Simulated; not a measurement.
# Sn2Cd2La3, BLYP: a self-consistent calculation at fixed positions

Program: an electronic-structure code (development build), plane waves with its own PAW datasets. The cell is a known structure type with other elements put in, at an estimated volume. It was generated, and needn't be a real material.

## Input

Lengths are in Å, energies in eV and positions fractional. Keys for the starting density, mixing and convergence are left out.

```yaml
crystal:
  lattice:
    - [0.0, 0.0, 5.152122]
    - [4.652958, 0.0, 0.0]
    - [2.326479, 10.314144, -2.576061]
  atoms:
    - { symbol: Sn, position: [0.3584, 0.6416, 0.7168] }
    - { symbol: Sn, position: [0.6416, 0.3584, 0.2832] }
    - { symbol: Cd, position: [0.4351, 0.0649, 0.8702] }
    - { symbol: Cd, position: [0.5649, 0.9351, 0.1298] }
    - { symbol: La, position: [0.0, 0.5, 0.0] }
    - { symbol: La, position: [0.1832, 0.8168, 0.3664] }
    - { symbol: La, position: [0.8168, 0.1832, 0.6336] }
kpoints:
  mp_grid: { grid: [4, 4, 2], shift: [0.5, 0.5, 0.5] }
magnetization:
  spin_polarized: false
scf:
  occupations: { method: gaussian, width: 0.0372 }
  lower_state_search: "off"
hamiltonian:
  pseudopotentials: { kind: paw }
  xc: blyp
basis:
  ecutwfc: 420
```

## Result

- Free energy: -47431.6380 eV per cell, -6775.9483 eV per atom (its zero depends on the PAW datasets)
- Energy extrapolated to zero smearing: -47431.6351 eV per cell
- Valence electrons: 101
- k-points at the start of the run: 16
- Spin: not polarised

Electrons near each atom are the smooth valence density's integral over a sphere (radii in Å: Sn 1.40, Cd 1.40, La 1.40). The spheres may overlap, only waves up to 11 Å⁻¹ are summed, and the values aren't ionic charges.

| Atom | Electrons |
|---|---|
| Sn 1 | 12.32 |
| Sn 2 | 12.32 |
| Cd 3 | 18.88 |
| Cd 4 | 18.88 |
| La 5 | 8.07 |
| La 6 | 8.10 |
| La 7 | 8.10 |

Long-wave Fourier components of the smooth valence density, as its integral over the cell times exp(-iG·r), in electrons:

| h k l | d, Å | Re | Im |
|---|---|---|---|
| 0 0 1 | 10.314 | 17.6 | 0.00 |
| 0 0 2 | 5.157 | -17.3 | 0.00 |
| 1 0 0 | 4.999 | -32.5 | 0.00 |
| 1 0 -1 | 4.999 | -32.5 | 0.00 |
| 0 1 0 | 4.539 | 15.7 | 0.00 |
| 0 1 1 | 4.539 | 15.7 | 0.00 |
| 1 0 1 | 4.123 | 2.03 | 0.00 |
| 1 0 -2 | 4.123 | 2.02 | 0.00 |
| 0 1 2 | 3.854 | 12.1 | 0.00 |
| 0 1 -1 | 3.854 | 12.1 | 0.00 |
| 1 1 0 | 3.453 | -6.10 | 0.00 |
| 1 -1 -1 | 3.453 | -6.10 | 0.00 |
| 0 0 3 | 3.438 | 1.20 | 0.00 |
| 1 1 1 | 3.275 | -33.8 | 0.00 |

This state isn't known to be the ground state.
